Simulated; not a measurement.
# AlH4, LDA: a self-consistent calculation at fixed positions

Program: an electronic-structure code (development build), plane waves with its own PAW datasets. The system is an isolated atom, molecule or cluster in a periodic box.

## Input

Lengths are in Å, energies in eV and positions fractional. Keys for the starting density, mixing and convergence are left out.

```yaml
crystal:
  lattice:
    - [12.158164, 0.0, 0.0]
    - [0.0, 11.893866, 0.0]
    - [0.0, 0.0, 11.981472]
  atoms:
    - { symbol: Al, position: [0.500198541, 0.475937794, 0.501966081] }
    - { symbol: H, position: [0.405674294, 0.514129554, 0.411656814] }
    - { symbol: H, position: [0.594325706, 0.417374548, 0.441471778] }
    - { symbol: H, position: [0.444604776, 0.41468894, 0.588343186] }
    - { symbol: H, position: [0.540275088, 0.58531106, 0.55171661] }
kpoints:
  mp_grid: { grid: [1, 1, 1], shift: [0.0, 0.0, 0.0] }
magnetization:
  spin_polarized: true
scf:
  occupations: { method: fermi_dirac }
hamiltonian:
  pseudopotentials: { kind: paw }
  xc: lda
basis:
  ecutwfc: 420
```

## Result

- Free energy: -570.6179 eV per cell, -114.1236 eV per atom (its zero depends on the PAW datasets)
- Energy extrapolated to zero smearing: -570.5311 eV per cell
- Valence electrons: 7
- k-points at the start of the run: 1
- Spin: collinear
- Total spin moment of the cell: about 1.0 μB

Electrons near each atom are the smooth valence density's integral over a sphere (radii in Å: Al 1.40, H 0.66). The spheres may overlap, only waves up to 11 Å⁻¹ are summed, and the values aren't ionic charges. The spin moments are the program's own, from other spheres that don't overlap.

| Atom | Electrons | Spin moment, μB |
|---|---|---|
| Al 1 | 2.81 | 0.01 |
| H 2 | 0.59 | 0.21 |
| H 3 | 0.67 | 0.08 |
| H 4 | 0.71 | 0.07 |
| H 5 | 0.65 | 0.14 |

Long-wave Fourier components of the smooth valence density, as its integral over the cell times exp(-iG·r), in electrons:

| h k l | d, Å | Re | Im |
|---|---|---|---|
| 1 0 0 | 12.158 | -6.18 | -0.07 |
| 0 0 1 | 11.982 | -6.18 | 0.01 |
| 0 1 0 | 11.894 | -6.15 | -0.82 |
| 1 0 1 | 8.534 | 5.51 | -0.14 |
| 1 0 -1 | 8.534 | 5.41 | 0.10 |
| 1 1 0 | 8.502 | 5.44 | 0.81 |
| 1 -1 0 | 8.502 | 5.40 | -0.56 |
| 0 1 1 | 8.441 | 5.41 | 0.76 |
| 0 1 -1 | 8.441 | 5.44 | 0.64 |
| 1 1 1 | 6.934 | -4.82 | -0.84 |
| 1 1 -1 | 6.934 | -4.82 | -0.40 |
| 1 -1 1 | 6.934 | -4.78 | 0.85 |
| 1 -1 -1 | 6.934 | -4.75 | 0.22 |
| 2 0 0 | 6.079 | 4.15 | 0.11 |

This state isn't known to be the ground state.
